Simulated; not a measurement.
# Ge8, PBE: a self-consistent calculation at fixed positions

Program: an electronic-structure code (development build), plane waves with its own PAW datasets. The cell is a known structure type with other elements put in, then strained and with its atoms displaced. It was generated, and needn't be a real material.

## Input

Lengths are in Å, energies in eV and positions fractional. Keys for the starting density, mixing and convergence are left out.

```yaml
crystal:
  lattice:
    - [4.939628, -0.048511, -0.013956]
    - [-0.048511, 5.283424, -0.071992]
    - [-0.013956, -0.071992, 4.99756]
  atoms:
    - { symbol: Ge, position: [0.840003, 0.834937, 0.835569] }
    - { symbol: Ge, position: [0.66039, 0.148336, 0.332672] }
    - { symbol: Ge, position: [0.341707, 0.659975, 0.16081] }
    - { symbol: Ge, position: [0.166979, 0.347962, 0.668396] }
    - { symbol: Ge, position: [0.141541, 0.144495, 0.128095] }
    - { symbol: Ge, position: [0.358981, 0.857407, 0.642687] }
    - { symbol: Ge, position: [0.641318, 0.359556, 0.86356] }
    - { symbol: Ge, position: [0.853881, 0.651043, 0.361198] }
kpoints:
  mp_grid: { grid: [4, 4, 4], shift: [0.0, 0.5, 0.5] }
magnetization:
  spin_polarized: false
scf:
  occupations: { method: fermi_dirac }
  lower_state_search: "off"
hamiltonian:
  pseudopotentials: { kind: paw }
  xc: pbe
basis:
  ecutwfc: 420
```

## Result

- Free energy: -34355.6263 eV per cell, -4294.4533 eV per atom (its zero depends on the PAW datasets)
- Energy extrapolated to zero smearing: -34355.5631 eV per cell
- Valence electrons: 112
- k-points at the start of the run: 32
- Spin: not polarised

Electrons near each atom are the smooth valence density's integral over a sphere (radii in Å: Ge 1.40). The spheres may overlap, only waves up to 11 Å⁻¹ are summed, and the values aren't ionic charges.

| Atom | Electrons |
|---|---|
| Ge 1 | 13.15 |
| Ge 2 | 13.05 |
| Ge 3 | 13.07 |
| Ge 4 | 13.05 |
| Ge 5 | 13.06 |
| Ge 6 | 13.04 |
| Ge 7 | 13.07 |
| Ge 8 | 13.03 |

Long-wave Fourier components of the smooth valence density, as its integral over the cell times exp(-iG·r), in electrons:

| h k l | d, Å | Re | Im |
|---|---|---|---|
| 0 1 0 | 5.281 | 0.17 | 1.44 |
| 0 0 1 | 4.996 | 1.63 | 0.79 |
| 1 0 0 | 4.939 | -0.84 | 0.04 |
| 0 1 -1 | 3.681 | -0.64 | -2.71 |
| 1 -1 0 | 3.642 | 1.08 | -0.50 |
| 0 1 1 | 3.579 | -0.25 | -5.21 |
| 1 1 0 | 3.573 | -1.09 | -0.21 |
| 1 0 -1 | 3.523 | -0.92 | 0.06 |
| 1 0 1 | 3.502 | 1.62 | -1.42 |
| 1 -1 1 | 2.964 | 16.0 | 5.12 |
| 1 1 -1 | 2.939 | 15.0 | 4.07 |
| 1 -1 -1 | 2.922 | 14.2 | -5.76 |
| 1 1 1 | 2.875 | 15.6 | -6.78 |
| 0 2 0 | 2.640 | -22.4 | -0.02 |

This state isn't known to be the ground state.
